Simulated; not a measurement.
# B2PrRh3, PBE +U: a self-consistent calculation at fixed positions

Program: an electronic-structure code (development build), plane waves with its own PAW datasets. The cell is a known structure type with other elements put in, at an estimated volume. It was generated, and needn't be a real material.

## Input

Lengths are in Å, energies in eV and positions fractional. Keys for the starting density, mixing and convergence are left out.

```yaml
crystal:
  lattice:
    - [5.39683716, 0.0, 0.0]
    - [-2.69841908, 4.67380315, 0.0]
    - [0.0, 0.0, 3.10845046]
  atoms:
    - { symbol: B, position: [0.3333, 0.6667, 0.0] }
    - { symbol: B, position: [0.6666, 0.3333, 0.0] }
    - { symbol: Pr, position: [0.0, 0.0, 0.0], spin: 2.0 }
    - { symbol: Rh, position: [0.5, 0.0, 0.5], spin: -1.0 }
    - { symbol: Rh, position: [0.5, 0.5, 0.5], spin: 1.0 }
    - { symbol: Rh, position: [0.0, 0.5, 0.5], spin: -1.0 }
kpoints:
  mp_grid: { grid: [4, 4, 6], shift: [0.0, 0.0, 0.5] }
magnetization:
  spin_polarized: true
scf:
  occupations: { method: fermi_dirac, width: 0.1427 }
hamiltonian:
  pseudopotentials: { kind: paw }
  xc: pbe
  hubbard:
    projectors: all-electron-ortho-atomic
    sites:
      - { species: Pr, l: f, u_eff: 7.36 }
      - { species: Rh, l: d, u_eff: 1.11 }
basis:
  ecutwfc: 420
```

## Result

- Free energy: -26455.7414 eV per cell, -4409.2902 eV per atom (its zero depends on the PAW datasets)
- Energy extrapolated to zero smearing: -26455.6513 eV per cell
- Valence electrons: 70
- k-points at the start of the run: 30
- Spin: collinear
- Total spin moment of the cell: about 2.1 μB

Electrons near each atom are the smooth valence density's integral over a sphere (radii in Å: B 1.15, Pr 1.40, Rh 1.40). The spheres may overlap, only waves up to 11 Å⁻¹ are summed, and the values aren't ionic charges. The spin moments are the program's own, from other spheres that don't overlap.

| Atom | Electrons | Spin moment, μB |
|---|---|---|
| B 1 | 3.03 | 0.00 |
| B 2 | 3.03 | 0.00 |
| Pr 3 | 10.53 | 2.07 |
| Rh 4 | 16.73 | -0.01 |
| Rh 5 | 16.73 | -0.01 |
| Rh 6 | 16.72 | -0.01 |

Long-wave Fourier components of the smooth valence density, as the integral over the cell of the density times exp(-iG·r), in electrons:

| h k l | d, Å | Re | Im |
|---|---|---|---|
| 0 1 0 | 4.674 | -7.20 | 0.00 |
| 1 -1 0 | 4.674 | -7.21 | 0.00 |
| 1 0 0 | 4.674 | -7.21 | 0.00 |
| 0 0 1 | 3.108 | -24.4 | 0.00 |
| 1 -2 0 | 2.698 | -2.95 | 0.00 |
| 1 1 0 | 2.698 | -2.92 | 0.00 |
| 2 -1 0 | 2.698 | -2.95 | 0.00 |
| 0 1 1 | 2.588 | 12.7 | 0.00 |
| 0 1 -1 | 2.588 | 12.7 | 0.00 |
| 1 -1 1 | 2.588 | 12.7 | 0.00 |
| 1 -1 -1 | 2.588 | 12.7 | 0.00 |
| 1 0 1 | 2.588 | 12.7 | 0.00 |
| 1 0 -1 | 2.588 | 12.7 | 0.00 |
| 0 2 0 | 2.337 | 27.5 | 0.00 |

This state isn't known to be the ground state. An open f shell has many self-consistent states, and a run often ends in a higher one.
